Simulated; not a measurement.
# Cs2H6Ga6, PBE: a self-consistent calculation at fixed positions

Program: an electronic-structure code (development build), plane waves with its own PAW datasets. The cell is a known structure type with other elements put in, then strained and with its atoms displaced. It was generated, and needn't be a real material.

## Input

Lengths are in Å, energies in eV and positions fractional. Keys for the starting density, mixing and convergence are left out.

```yaml
crystal:
  lattice:
    - [-0.031382, 5.329613, 5.313564]
    - [5.455637, -0.069227, 5.35141]
    - [5.485572, 5.397393, -0.099162]
  atoms:
    - { symbol: Cs, position: [0.249066, 0.257896, 0.250357] }
    - { symbol: Cs, position: [0.763772, 0.745172, 0.736131] }
    - { symbol: H, position: [0.747821, 0.239089, 0.253396] }
    - { symbol: H, position: [0.233696, 0.773528, 0.216264] }
    - { symbol: H, position: [0.261831, 0.741619, 0.775912] }
    - { symbol: H, position: [0.772264, 0.253267, 0.748064] }
    - { symbol: H, position: [0.234964, 0.263234, 0.753381] }
    - { symbol: H, position: [0.747201, 0.775478, 0.244371] }
    - { symbol: Ga, position: [0.860771, 0.11833, 0.132182] }
    - { symbol: Ga, position: [0.089959, 0.881889, 0.137675] }
    - { symbol: Ga, position: [0.124053, 0.862327, 0.892557] }
    - { symbol: Ga, position: [0.870161, 0.1323, 0.866764] }
    - { symbol: Ga, position: [0.118709, 0.124268, 0.875138] }
    - { symbol: Ga, position: [0.850384, 0.903622, 0.133206] }
kpoints:
  mp_grid: { grid: [3, 3, 3], shift: [0.5, 0.5, 0.5] }
magnetization:
  spin_polarized: false
scf:
  occupations: { method: fermi_dirac }
  lower_state_search: "off"
hamiltonian:
  pseudopotentials: { kind: paw }
  xc: pbe
basis:
  ecutwfc: 420
```

## Result

- Free energy: -34096.4776 eV per cell, -2435.4627 eV per atom (its zero depends on the PAW datasets)
- Energy extrapolated to zero smearing: -34096.4776 eV per cell
- Valence electrons: 102
- k-points at the start of the run: 14
- Spin: not polarised

Electrons near each atom are the smooth valence density's integral over a sphere (radii in Å: Cs 1.40, H 0.66, Ga 1.40). The spheres may overlap, only waves up to 11 Å⁻¹ are summed, and the values aren't ionic charges.

| Atom | Electrons |
|---|---|
| Cs 1 | 6.66 |
| Cs 2 | 6.67 |
| H 3 | 0.83 |
| H 4 | 0.93 |
| H 5 | 0.84 |
| H 6 | 0.98 |
| H 7 | 0.79 |
| H 8 | 0.91 |
| Ga 9 | 16.00 |
| Ga 10 | 16.00 |
| Ga 11 | 14.73 |
| Ga 12 | 14.89 |
| Ga 13 | 14.75 |
| Ga 14 | 16.36 |

Long-wave Fourier components of the smooth valence density, as its integral over the cell times exp(-iG·r), in electrons:

| h k l | d, Å | Re | Im |
|---|---|---|---|
| 0 0 1 | 6.337 | 48.9 | -2.00 |
| 0 1 0 | 6.290 | 50.8 | -1.36 |
| 1 0 0 | 6.230 | 50.5 | 4.53 |
| 1 1 1 | 6.182 | 53.4 | 1.35 |
| 0 1 1 | 5.486 | 35.7 | -4.45 |
| 1 0 1 | 5.397 | 36.2 | 0.72 |
| 1 1 0 | 5.380 | 36.1 | 4.91 |
| 1 0 -1 | 3.863 | 25.5 | 1.44 |
| 0 1 -1 | 3.860 | 27.6 | 3.13 |
| 1 -1 0 | 3.848 | 27.9 | 4.14 |
| 1 1 2 | 3.846 | 28.8 | -0.73 |
| 1 2 1 | 3.820 | 31.5 | 0.22 |
| 2 1 1 | 3.763 | 29.8 | 1.51 |
| 0 1 2 | 3.315 | 11.1 | -1.12 |

This state isn't known to be the ground state.
